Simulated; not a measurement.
# Cr2O6Tl2, r2SCAN: a self-consistent calculation at fixed positions

Program: an electronic-structure code (development build), plane waves with its own PAW datasets. The cell is a known structure type with other elements put in, at an estimated volume. It was generated, and needn't be a real material.

## Input

Lengths are in Å, energies in eV and positions fractional. Keys for the starting density, mixing and convergence are left out.

```yaml
crystal:
  lattice:
    - [0.0, 3.80322659, 3.80322659]
    - [3.80322659, 0.0, 3.80322659]
    - [3.80322659, 3.80322659, 0.0]
  atoms:
    - { symbol: Cr, position: [0.0, 0.0, 0.0], spin: 3.0 }
    - { symbol: Cr, position: [0.5, 0.5, 0.5], spin: -3.0 }
    - { symbol: O, position: [0.75, 0.25, 0.25] }
    - { symbol: O, position: [0.25, 0.75, 0.75] }
    - { symbol: O, position: [0.25, 0.75, 0.25] }
    - { symbol: O, position: [0.75, 0.25, 0.75] }
    - { symbol: O, position: [0.25, 0.25, 0.75] }
    - { symbol: O, position: [0.75, 0.75, 0.25] }
    - { symbol: Tl, position: [0.25, 0.25, 0.25] }
    - { symbol: Tl, position: [0.75, 0.75, 0.75] }
kpoints:
  mp_grid: { grid: [4, 4, 4], shift: [0.0, 0.0, 0.0] }
magnetization:
  spin_polarized: true
scf:
  occupations: { method: fermi_dirac, width: 0.0305 }
hamiltonian:
  pseudopotentials: { kind: paw }
  xc: r2scan
basis:
  ecutwfc: 500
```

## Result

- Free energy: -33092.7434 eV per cell, -3309.2743 eV per atom (its zero depends on the PAW datasets)
- Energy extrapolated to zero smearing: -33092.7366 eV per cell
- Valence electrons: 90
- k-points at the start of the run: 36 (the crystal's symmetry wasn't imposed)
- Spin: collinear
- Total spin moment of the cell: about 0.0 μB

Electrons near each atom are the smooth valence density's integral over a sphere (radii in Å: Cr 1.40, O 0.95, Tl 1.40). The spheres may overlap, only waves up to 11 Å⁻¹ are summed, and the values aren't ionic charges. The spin moments are the program's own, from other spheres that don't overlap.

| Atom | Electrons | Spin moment, μB |
|---|---|---|
| Cr 1 | 14.72 | 1.80 |
| Cr 2 | 14.72 | -1.80 |
| O 3 | 5.71 | 0.00 |
| O 4 | 5.71 | 0.00 |
| O 5 | 5.71 | 0.00 |
| O 6 | 5.71 | 0.00 |
| O 7 | 5.71 | 0.00 |
| O 8 | 5.71 | 0.00 |
| Tl 9 | 11.07 | 0.00 |
| Tl 10 | 11.07 | 0.00 |

Long-wave Fourier components of the smooth valence density, as its integral over the cell times exp(-iG·r), in electrons:

| h k l | d, Å | Re | Im |
|---|---|---|---|
| 0 1 1 | 3.803 | 14.1 | 0.00 |
| 1 0 1 | 3.803 | 14.1 | 0.00 |
| 1 1 0 | 3.803 | 14.1 | 0.00 |
| 0 1 -1 | 2.689 | 20.9 | 0.00 |
| 1 0 -1 | 2.689 | 20.9 | 0.00 |
| 1 2 1 | 2.689 | 20.9 | 0.00 |
| 1 -1 0 | 2.689 | 20.9 | 0.00 |
| 2 1 1 | 2.689 | 20.9 | 0.00 |
| 1 1 2 | 2.689 | 20.9 | 0.00 |
| 0 2 0 | 2.196 | -15.2 | 0.00 |
| 2 0 0 | 2.196 | -15.2 | 0.00 |
| 0 0 2 | 2.196 | -15.2 | 0.00 |
| 2 2 2 | 2.196 | -15.2 | 0.00 |
| 0 2 2 | 1.902 | 36.3 | 0.00 |

This state isn't known to be the ground state.
